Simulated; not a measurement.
# Cu2S2Fe2O2, PBE with spin-orbit coupling: a self-consistent calculation at fixed positions

Program: an electronic-structure code (development build), plane waves with its own PAW datasets. The cell is strained, with displaced atoms. It was generated, and needn't be a real material.

## Input

Lengths are in Å, energies in eV and positions fractional. Keys for the starting density, mixing and convergence are left out.

```yaml
crystal:
  lattice:
    - [3.768477, 0.005167, 0.039849]
    - [0.005167, 3.789591, -0.003093]
    - [0.090137, -0.006997, 8.471463]
  atoms:
    - { symbol: Cu, position: [0.721908, 0.260153, 0.475368], spin: 1, spin_axis: [0.01064, -0.00083, 0.99994] }
    - { symbol: Cu, position: [0.268294, 0.762478, 0.491472], spin: -1, spin_axis: [0.01064, -0.00083, 0.99994] }
    - { symbol: S, position: [0.23522, 0.260631, 0.352976] }
    - { symbol: S, position: [0.741228, 0.834769, 0.651834] }
    - { symbol: Fe, position: [0.200635, 0.663279, 0.003417], spin: 4, spin_axis: [0.01064, -0.00083, 0.99994] }
    - { symbol: Fe, position: [0.802955, 0.209985, 0.984942], spin: -4, spin_axis: [0.01064, -0.00083, 0.99994] }
    - { symbol: O, position: [0.252952, 0.214786, 0.902818] }
    - { symbol: O, position: [0.682339, 0.848118, 0.079447] }
kpoints:
  mp_grid: { grid: [5, 5, 2], shift: [0.5, 0.5, 0.0] }
magnetization:
  noncollinear: true
  spin_orbit: true
scf:
  occupations: { method: fermi_dirac }
hamiltonian:
  pseudopotentials: { kind: paw_fr }
  xc: pbe
basis:
  ecutwfc: 420
```

## Result

- Free energy: -25148.1034 eV per cell, -3143.5129 eV per atom (its zero depends on the PAW datasets)
- Energy extrapolated to zero smearing: -25147.9841 eV per cell
- Valence electrons: 94
- k-points at the start of the run: 50
- Spin: spinor wavefunctions
- Total spin moment of the cell: about (0.5, 1.4, 2.4) μB

Electrons near each atom are the smooth valence density's integral over a sphere (radii in Å: Cu 1.40, S 1.32, Fe 1.40, O 0.95). The spheres may overlap, only waves up to 11 Å⁻¹ are summed, and the values aren't ionic charges. The spin moments are the program's own, under a smooth weight round each atom that overlaps its neighbours', so an atom can show some of a neighbour's spin and they needn't add up to the total.

| Atom | Electrons | Spin moment (x, y, z), μB |
|---|---|---|
| Cu 1 | 19.11 | 0.01, 0.01, 0.00 |
| Cu 2 | 18.96 | 0.01, 0.01, 0.00 |
| S 3 | 5.61 | 0.00, 0.01, 0.01 |
| S 4 | 5.33 | 0.02, 0.02, 0.01 |
| Fe 5 | 15.66 | -2.06, -0.19, 2.11 |
| Fe 6 | 16.71 | 2.33, 1.32, 0.02 |
| O 7 | 5.66 | 0.08, 0.15, 0.23 |
| O 8 | 5.73 | 0.32, 0.24, 0.14 |

Long-wave Fourier components of the smooth valence density, as its integral over the cell times exp(-iG·r), in electrons:

| h k l | d, Å | Re | Im |
|---|---|---|---|
| 0 0 1 | 8.470 | -2.64 | -2.03 |
| 0 0 2 | 4.235 | 60.0 | 9.20 |
| 0 1 0 | 3.790 | 2.37 | -2.76 |
| 1 0 0 | 3.768 | 1.39 | -0.65 |
| 1 0 1 | 3.470 | 10.2 | 1.49 |
| 0 1 -1 | 3.461 | -0.60 | -2.85 |
| 0 1 1 | 3.457 | -1.52 | -0.25 |
| 1 0 -1 | 3.416 | 10.3 | -1.16 |
| 1 0 2 | 2.845 | 8.62 | 0.87 |
| 0 1 -2 | 2.826 | -17.5 | 1.77 |
| 0 0 3 | 2.823 | -1.48 | -6.59 |
| 0 1 2 | 2.822 | 14.6 | -1.81 |
| 1 0 -2 | 2.786 | -4.49 | -1.74 |
| 1 1 0 | 2.676 | 32.5 | 6.90 |

This state isn't known to be the ground state.
